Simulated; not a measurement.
# Ca3Li3Pb3, a composed functional: a self-consistent calculation at fixed positions

Program: an electronic-structure code (development build), plane waves with its own PAW datasets. The cell is strained, with displaced atoms. It was generated, and needn't be a real material.

## Input

Lengths are in Å, energies in eV and positions fractional. Keys for the starting density, mixing and convergence are left out.

```yaml
crystal:
  lattice:
    - [2.455954, 4.241612, -1.3e-05]
    - [-2.447159, 4.236534, 0.003595]
    - [-0.008039, 0.004606, 10.912455]
  atoms:
    - { symbol: Ca, position: [0.003582, 0.021676, 0.322545] }
    - { symbol: Ca, position: [0.024305, 0.060377, 0.647766] }
    - { symbol: Ca, position: [0.003347, 0.979483, 0.014087] }
    - { symbol: Li, position: [0.624604, 0.67824, 0.222101] }
    - { symbol: Li, position: [0.715684, 0.681914, 0.803154] }
    - { symbol: Li, position: [0.292331, 0.392204, 0.52629] }
    - { symbol: Pb, position: [0.399714, 0.300559, 0.148806] }
    - { symbol: Pb, position: [0.308899, 0.305371, 0.876371] }
    - { symbol: Pb, position: [0.67398, 0.658971, 0.498123] }
kpoints:
  mp_grid: { grid: [4, 4, 2], shift: [0.0, 0.0, 0.5] }
magnetization:
  spin_polarized: false
scf:
  occupations: { method: fermi_dirac }
  lower_state_search: "off"
hamiltonian:
  pseudopotentials: { kind: paw }
  xc: { exchange: r2scan, correlation: pbe }
basis:
  ecutwfc: 500
```

## Result

- Free energy: -41841.7939 eV per cell, -4649.0882 eV per atom (its zero depends on the PAW datasets)
- Energy extrapolated to zero smearing: -41841.7555 eV per cell
- Valence electrons: 81
- k-points at the start of the run: 16
- Spin: not polarised

Electrons near each atom are the smooth valence density's integral over a sphere (radii in Å: Ca 1.40, Li 1.40, Pb 1.40). The spheres may overlap, only waves up to 11 Å⁻¹ are summed, and the values aren't ionic charges.

| Atom | Electrons |
|---|---|
| Ca 1 | 8.39 |
| Ca 2 | 8.40 |
| Ca 3 | 8.46 |
| Li 4 | 2.74 |
| Li 5 | 2.65 |
| Li 6 | 2.72 |
| Pb 7 | 12.24 |
| Pb 8 | 12.18 |
| Pb 9 | 12.24 |

Long-wave Fourier components of the smooth valence density, as its integral over the cell times exp(-iG·r), in electrons:

| h k l | d, Å | Re | Im |
|---|---|---|---|
| 0 0 1 | 10.912 | 2.28 | -2.94 |
| 0 0 2 | 5.456 | 7.14 | -2.08 |
| 1 0 0 | 4.248 | 2.06 | -6.07 |
| 0 1 0 | 4.241 | 4.89 | -10.5 |
| 1 1 0 | 4.239 | 0.98 | 2.04 |
| 1 0 -1 | 3.960 | -5.05 | -18.3 |
| 1 0 1 | 3.958 | -0.38 | -11.3 |
| 0 1 1 | 3.955 | 2.91 | -16.5 |
| 1 1 1 | 3.953 | 1.96 | 13.3 |
| 0 1 -1 | 3.950 | 1.71 | -13.3 |
| 1 1 -1 | 3.950 | -5.22 | 24.5 |
| 0 0 3 | 3.638 | -10.1 | 6.78 |
| 1 0 -2 | 3.353 | -0.99 | 2.71 |
| 0 1 2 | 3.351 | -5.32 | 5.14 |

This state isn't known to be the ground state.
